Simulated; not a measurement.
# Ga3Mg3La3, a composed functional: a self-consistent calculation at fixed positions

Program: an electronic-structure code (development build), plane waves with its own PAW datasets. The cell is strained, with displaced atoms. It was generated, and needn't be a real material.

## Input

Lengths are in Å, energies in eV and positions fractional. Keys for the starting density, mixing and convergence are left out.

```yaml
crystal:
  lattice:
    - [7.60431, -0.043288, -0.065881]
    - [-3.839643, 6.604382, 0.055856]
    - [-0.03983, 0.015997, 4.592993]
  atoms:
    - { symbol: Ga, position: [0.288007, 0.688528, 0.529189] }
    - { symbol: Ga, position: [0.628368, 0.323948, 0.426881] }
    - { symbol: Ga, position: [0.990411, 0.001139, 0.019601] }
    - { symbol: Mg, position: [0.227755, 0.955469, 0.482295] }
    - { symbol: Mg, position: [0.775864, 0.73146, 0.53256] }
    - { symbol: Mg, position: [0.998094, 0.231432, 0.468882] }
    - { symbol: La, position: [0.589777, 0.025098, 0.006743] }
    - { symbol: La, position: [0.402752, 0.409617, 0.998373] }
    - { symbol: La, position: [0.013728, 0.58769, 0.049723] }
kpoints:
  mp_grid: { grid: [3, 3, 4], shift: [0.0, 0.0, 0.5] }
magnetization:
  spin_polarized: false
scf:
  occupations: { method: fermi_dirac }
  lower_state_search: "off"
hamiltonian:
  pseudopotentials: { kind: paw }
  xc: { exchange: r2scan, correlation: pbesol }
basis:
  ecutwfc: 500
```

## Result

- Free energy: -35998.8552 eV per cell, -3999.8728 eV per atom (its zero depends on the PAW datasets)
- Energy extrapolated to zero smearing: -35998.8150 eV per cell
- Valence electrons: 102
- k-points at the start of the run: 18
- Spin: not polarised

Electrons near each atom are the smooth valence density's integral over a sphere (radii in Å: Ga 1.40, Mg 1.40, La 1.40). The spheres may overlap, only waves up to 11 Å⁻¹ are summed, and the values aren't ionic charges.

| Atom | Electrons |
|---|---|
| Ga 1 | 12.24 |
| Ga 2 | 12.18 |
| Ga 3 | 12.07 |
| Mg 4 | 9.10 |
| Mg 5 | 8.87 |
| Mg 6 | 8.91 |
| La 7 | 8.17 |
| La 8 | 8.18 |
| La 9 | 8.27 |

Long-wave Fourier components of the smooth valence density, as its integral over the cell times exp(-iG·r), in electrons:

| h k l | d, Å | Re | Im |
|---|---|---|---|
| 1 -1 0 | 6.616 | -0.50 | -6.07 |
| 0 1 0 | 6.582 | 4.69 | 1.39 |
| 1 0 0 | 6.552 | 6.87 | -3.30 |
| 0 0 1 | 4.592 | -14.5 | -7.51 |
| 1 -2 0 | 3.819 | 8.25 | 3.91 |
| 1 -1 -1 | 3.806 | 15.2 | 3.61 |
| 2 -1 0 | 3.801 | 17.3 | 17.1 |
| 1 1 0 | 3.782 | 20.3 | 2.68 |
| 1 0 -1 | 3.781 | 2.23 | 4.64 |
| 0 1 1 | 3.778 | -0.83 | -4.37 |
| 0 1 -1 | 3.754 | 14.9 | -4.44 |
| 1 -1 1 | 3.740 | 5.26 | 7.70 |
| 1 0 1 | 3.740 | 7.83 | 1.71 |
| 2 -2 0 | 3.308 | 7.53 | -1.39 |

This state isn't known to be the ground state.
